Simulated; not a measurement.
# DySi10, a composed functional: a self-consistent calculation at fixed positions

Program: an electronic-structure code (development build), plane waves with its own PAW datasets. The system is an isolated atom, molecule or cluster in a periodic box.

## Input

Lengths are in Å, energies in eV and positions fractional. Keys for the starting density, mixing and convergence are left out.

```yaml
crystal:
  lattice:
    - [14.647227, 0.0, 0.0]
    - [0.0, 14.380967, 0.0]
    - [0.0, 0.0, 13.961713]
  atoms:
    - { symbol: Dy, position: [0.502254928, 0.498940598, 0.497324768], spin: 5 }
    - { symbol: Si, position: [0.338864279, 0.405109843, 0.572441355] }
    - { symbol: Si, position: [0.307332584, 0.488997857, 0.461429195] }
    - { symbol: Si, position: [0.500447507, 0.396030281, 0.322422466] }
    - { symbol: Si, position: [0.500654543, 0.597945539, 0.677577534] }
    - { symbol: Si, position: [0.466632528, 0.686977231, 0.561270828] }
    - { symbol: Si, position: [0.384121366, 0.486758629, 0.327252685] }
    - { symbol: Si, position: [0.454553331, 0.313022769, 0.56799892] }
    - { symbol: Si, position: [0.552158062, 0.678560273, 0.432990247] }
    - { symbol: Si, position: [0.692667416, 0.499964788, 0.55509558] }
    - { symbol: Si, position: [0.611129095, 0.505544785, 0.674765577] }
kpoints:
  mp_grid: { grid: [1, 1, 1], shift: [0.0, 0.0, 0.0] }
magnetization:
  spin_polarized: true
scf:
  occupations: { method: fermi_dirac }
hamiltonian:
  pseudopotentials: { kind: paw }
  xc:
    exchange: { pbe: { weight: 1.0, kappa: 0.634, mu: 0.2537 } }
    correlation: pbe
total_charge: 1
basis:
  ecutwfc: 420
```

## Result

- Free energy: -17010.3150 eV per cell, -1546.3923 eV per atom (its zero depends on the PAW datasets)
- Energy extrapolated to zero smearing: -17010.0994 eV per cell
- Valence electrons: 59
- k-points at the start of the run: 1
- Spin: collinear
- Total spin moment of the cell: about 3.9 μB

Electrons near each atom are the smooth valence density's integral over a sphere (radii in Å: Dy 1.40, Si 1.40). The spheres may overlap, only waves up to 11 Å⁻¹ are summed, and the values aren't ionic charges. The spin moments are the program's own, from other spheres that don't overlap.

| Atom | Electrons | Spin moment, μB |
|---|---|---|
| Dy 1 | 17.97 | 4.74 |
| Si 2 | 3.58 | -0.02 |
| Si 3 | 3.51 | -0.02 |
| Si 4 | 3.04 | -0.03 |
| Si 5 | 3.48 | -0.01 |
| Si 6 | 3.43 | -0.01 |
| Si 7 | 3.39 | -0.04 |
| Si 8 | 2.99 | -0.03 |
| Si 9 | 2.99 | -0.04 |
| Si 10 | 3.13 | -0.01 |
| Si 11 | 3.58 | -0.03 |

Long-wave Fourier components of the smooth valence density, as its integral over the cell times exp(-iG·r), in electrons:

| h k l | d, Å | Re | Im |
|---|---|---|---|
| 1 0 0 | 14.647 | -47.8 | -3.56 |
| 0 1 0 | 14.381 | -47.7 | 0.58 |
| 0 0 1 | 13.962 | -46.6 | 3.11 |
| 1 1 0 | 10.262 | 34.6 | 0.83 |
| 1 -1 0 | 10.262 | 41.6 | 4.04 |
| 1 0 1 | 10.106 | 34.2 | 1.08 |
| 1 0 -1 | 10.106 | 41.4 | 5.17 |
| 0 1 1 | 10.017 | 35.9 | -2.55 |
| 0 1 -1 | 10.017 | 39.7 | 1.17 |
| 1 1 1 | 8.269 | -21.2 | 0.13 |
| 1 1 -1 | 8.269 | -33.9 | -1.35 |
| 1 -1 1 | 8.269 | -31.1 | -2.37 |
| 1 -1 -1 | 8.269 | -35.2 | -5.01 |
| 2 0 0 | 7.324 | 27.4 | 3.50 |

This state isn't known to be the ground state.
